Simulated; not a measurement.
# Cu2Si2Sm2, PBE: a self-consistent calculation at fixed positions

Program: an electronic-structure code (development build), plane waves with its own PAW datasets. The cell matches entry 1542216 of the Crystallography Open Database, at 0.982 times its volume per atom.

## Input

Lengths are in Å, energies in eV and positions fractional. Keys for the starting density, mixing and convergence are left out.

```yaml
crystal:
  lattice:
    - [4.160326, 0.0, 0.0]
    - [-2.080163, 3.602951, 0.0]
    - [0.0, 0.0, 7.623784]
  atoms:
    - { symbol: Cu, position: [0.3333, 0.6667, 0.25] }
    - { symbol: Cu, position: [0.6666, 0.3333, 0.75] }
    - { symbol: Si, position: [0.3333, 0.6667, 0.75] }
    - { symbol: Si, position: [0.6666, 0.3333, 0.25] }
    - { symbol: Sm, position: [0.0, 0.0, 0.0] }
    - { symbol: Sm, position: [0.0, 0.0, 0.5] }
kpoints:
  mp_grid: { grid: [5, 5, 3], shift: [0.0, 0.0, 0.5] }
magnetization:
  spin_polarized: false
scf:
  occupations: { method: fermi_dirac }
  lower_state_search: "off"
hamiltonian:
  pseudopotentials: { kind: paw }
  xc: pbe
basis:
  ecutwfc: 420
```

## Result

- Free energy: -31005.6036 eV per cell, -5167.6006 eV per atom (its zero depends on the PAW datasets)
- Energy extrapolated to zero smearing: -31004.8221 eV per cell
- Valence electrons: 78
- k-points at the start of the run: 18
- Spin: not polarised

Electrons near each atom are the smooth valence density's integral over a sphere (radii in Å: Cu 1.40, Si 1.40, Sm 1.40). The spheres may overlap, only waves up to 11 Å⁻¹ are summed, and the values aren't ionic charges.

| Atom | Electrons |
|---|---|
| Cu 1 | 18.75 |
| Cu 2 | 18.75 |
| Si 3 | 3.46 |
| Si 4 | 3.46 |
| Sm 5 | 13.75 |
| Sm 6 | 13.75 |

Long-wave Fourier components of the smooth valence density, as its integral over the cell times exp(-iG·r), in electrons:

| h k l | d, Å | Re | Im |
|---|---|---|---|
| 0 0 2 | 3.812 | -14.5 | 0.00 |
| 0 1 0 | 3.603 | 2.88 | 0.00 |
| 1 0 0 | 3.603 | 2.87 | -0.01 |
| 1 -1 0 | 3.603 | 2.87 | -0.01 |
| 0 1 1 | 3.257 | 23.7 | 0.00 |
| 0 1 -1 | 3.257 | -23.7 | 0.00 |
| 1 0 1 | 3.257 | -23.7 | -0.01 |
| 1 0 -1 | 3.257 | 23.7 | 0.01 |
| 1 -1 1 | 3.257 | 23.7 | 0.01 |
| 1 -1 -1 | 3.257 | -23.7 | -0.01 |
| 0 1 2 | 2.618 | 29.1 | 0.00 |
| 0 1 -2 | 2.618 | 29.1 | 0.00 |
| 1 0 2 | 2.618 | 29.2 | 0.00 |
| 1 0 -2 | 2.618 | 29.2 | 0.00 |

This state isn't known to be the ground state.
